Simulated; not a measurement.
# Rb4Cd2Sn2, a composed functional: a self-consistent calculation at fixed positions

Program: an electronic-structure code (development build), plane waves with its own PAW datasets. The cell is a known structure type with other elements put in, at an estimated volume. It was generated, and needn't be a real material.

## Input

Lengths are in Å, energies in eV and positions fractional. Keys for the starting density, mixing and convergence are left out.

```yaml
crystal:
  lattice:
    - [5.686765, 0.0, 0.0]
    - [-2.843382, 4.924886, 0.0]
    - [0.0, 0.0, 11.522821]
  atoms:
    - { symbol: Rb, position: [0.3333, 0.6667, 0.4184] }
    - { symbol: Rb, position: [0.6666, 0.3333, 0.9184] }
    - { symbol: Rb, position: [0.3333, 0.6667, 0.0816] }
    - { symbol: Rb, position: [0.6667, 0.3334, 0.5816] }
    - { symbol: Cd, position: [0.0, 0.0, 0.25] }
    - { symbol: Cd, position: [0.0, 0.0, 0.75] }
    - { symbol: Sn, position: [0.3333, 0.6667, 0.75] }
    - { symbol: Sn, position: [0.6666, 0.3333, 0.25] }
kpoints:
  mp_grid: { grid: [4, 4, 2], shift: [0.0, 0.0, 0.5] }
magnetization:
  spin_polarized: false
scf:
  occupations: { method: fermi_dirac, width: 0.0472 }
  lower_state_search: "off"
hamiltonian:
  pseudopotentials: { kind: paw }
  xc:
    exchange: { pbe: { weight: 1.0, kappa: 0.72, mu: 0.2781 } }
    correlation: { pbe: { weight: 1.0, beta: 0.0398 } }
basis:
  ecutwfc: 420
```

## Result

- Free energy: -42016.4368 eV per cell, -5252.0546 eV per atom (its zero depends on the PAW datasets)
- Energy extrapolated to zero smearing: -42016.4218 eV per cell
- Valence electrons: 104
- k-points at the start of the run: 16
- Spin: not polarised

Electrons near each atom are the smooth valence density's integral over a sphere (radii in Å: Rb 1.40, Cd 1.40, Sn 1.40). The spheres may overlap, only waves up to 11 Å⁻¹ are summed, and the values aren't ionic charges.

| Atom | Electrons |
|---|---|
| Rb 1 | 7.47 |
| Rb 2 | 7.47 |
| Rb 3 | 7.47 |
| Rb 4 | 7.47 |
| Cd 5 | 18.64 |
| Cd 6 | 18.64 |
| Sn 7 | 12.18 |
| Sn 8 | 12.18 |

Long-wave Fourier components of the smooth valence density, as its integral over the cell times exp(-iG·r), in electrons:

| h k l | d, Å | Re | Im |
|---|---|---|---|
| 0 0 2 | 5.761 | -45.1 | 0.00 |
| 0 1 0 | 4.925 | 9.88 | 0.00 |
| 1 0 0 | 4.925 | 9.88 | -0.01 |
| 1 -1 0 | 4.925 | 9.88 | -0.01 |
| 0 1 1 | 4.529 | -8.53 | 0.00 |
| 0 1 -1 | 4.529 | 8.53 | 0.00 |
| 1 0 1 | 4.529 | 8.52 | 0.00 |
| 1 0 -1 | 4.529 | -8.53 | -0.01 |
| 1 -1 1 | 4.529 | -8.53 | 0.00 |
| 1 -1 -1 | 4.529 | 8.53 | 0.00 |
| 0 1 2 | 3.744 | -26.5 | 0.00 |
| 0 1 -2 | 3.744 | -26.5 | 0.00 |
| 1 0 2 | 3.744 | -26.5 | 0.00 |
| 1 0 -2 | 3.744 | -26.5 | 0.00 |

This state isn't known to be the ground state.
